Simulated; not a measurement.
# La3In, LDA: a self-consistent calculation at fixed positions

Program: an electronic-structure code (development build), plane waves with its own PAW datasets. The cell is strained, with displaced atoms. It was generated, and needn't be a real material.

## Input

Lengths are in Å, energies in eV and positions fractional. Keys for the starting density, mixing and convergence are left out.

```yaml
crystal:
  lattice:
    - [5.142451, -0.010432, 0.009221]
    - [-0.010432, 5.17208, 0.027436]
    - [0.009221, 0.027436, 5.185053]
  atoms:
    - { symbol: La, position: [0.007708, 0.479079, 0.456644] }
    - { symbol: La, position: [0.523192, 0.007512, 0.50132] }
    - { symbol: La, position: [0.473219, 0.509055, 0.007067] }
    - { symbol: In, position: [0.021916, 0.998074, 0.010938] }
kpoints:
  mp_grid: { grid: [4, 4, 4], shift: [0.0, 0.5, 0.0] }
magnetization:
  spin_polarized: false
scf:
  occupations: { method: fermi_dirac }
  lower_state_search: "off"
hamiltonian:
  pseudopotentials: { kind: paw }
  xc: lda
basis:
  ecutwfc: 420
```

## Result

- Free energy: -23686.5623 eV per cell, -5921.6406 eV per atom (its zero depends on the PAW datasets)
- Energy extrapolated to zero smearing: -23686.4670 eV per cell
- Valence electrons: 46
- k-points at the start of the run: 32
- Spin: not polarised

Electrons near each atom are the smooth valence density's integral over a sphere (radii in Å: La 1.40, In 1.40). The spheres may overlap, only waves up to 11 Å⁻¹ are summed, and the values aren't ionic charges.

| Atom | Electrons |
|---|---|
| La 1 | 8.27 |
| La 2 | 8.24 |
| La 3 | 8.26 |
| In 4 | 11.48 |

Long-wave Fourier components of the smooth valence density, as its integral over the cell times exp(-iG·r), in electrons:

| h k l | d, Å | Re | Im |
|---|---|---|---|
| 0 0 1 | 5.185 | 3.38 | -3.07 |
| 0 1 0 | 5.172 | 3.19 | -0.79 |
| 1 0 0 | 5.142 | 3.22 | -2.01 |
| 0 1 1 | 3.681 | 3.16 | 2.45 |
| 1 0 1 | 3.658 | 3.50 | -4.45 |
| 1 -1 0 | 3.654 | 3.46 | 1.33 |
| 1 0 -1 | 3.645 | 3.93 | -0.79 |
| 0 1 -1 | 3.642 | 3.52 | 0.23 |
| 1 1 0 | 3.639 | 3.60 | 0.06 |
| 1 -1 -1 | 2.994 | 18.7 | -1.62 |
| 1 1 1 | 2.993 | 18.8 | -0.61 |
| 1 -1 1 | 2.980 | 18.9 | -0.98 |
| 1 1 -1 | 2.965 | 18.8 | -1.26 |
| 0 0 2 | 2.592 | 15.0 | 0.38 |

This state isn't known to be the ground state.
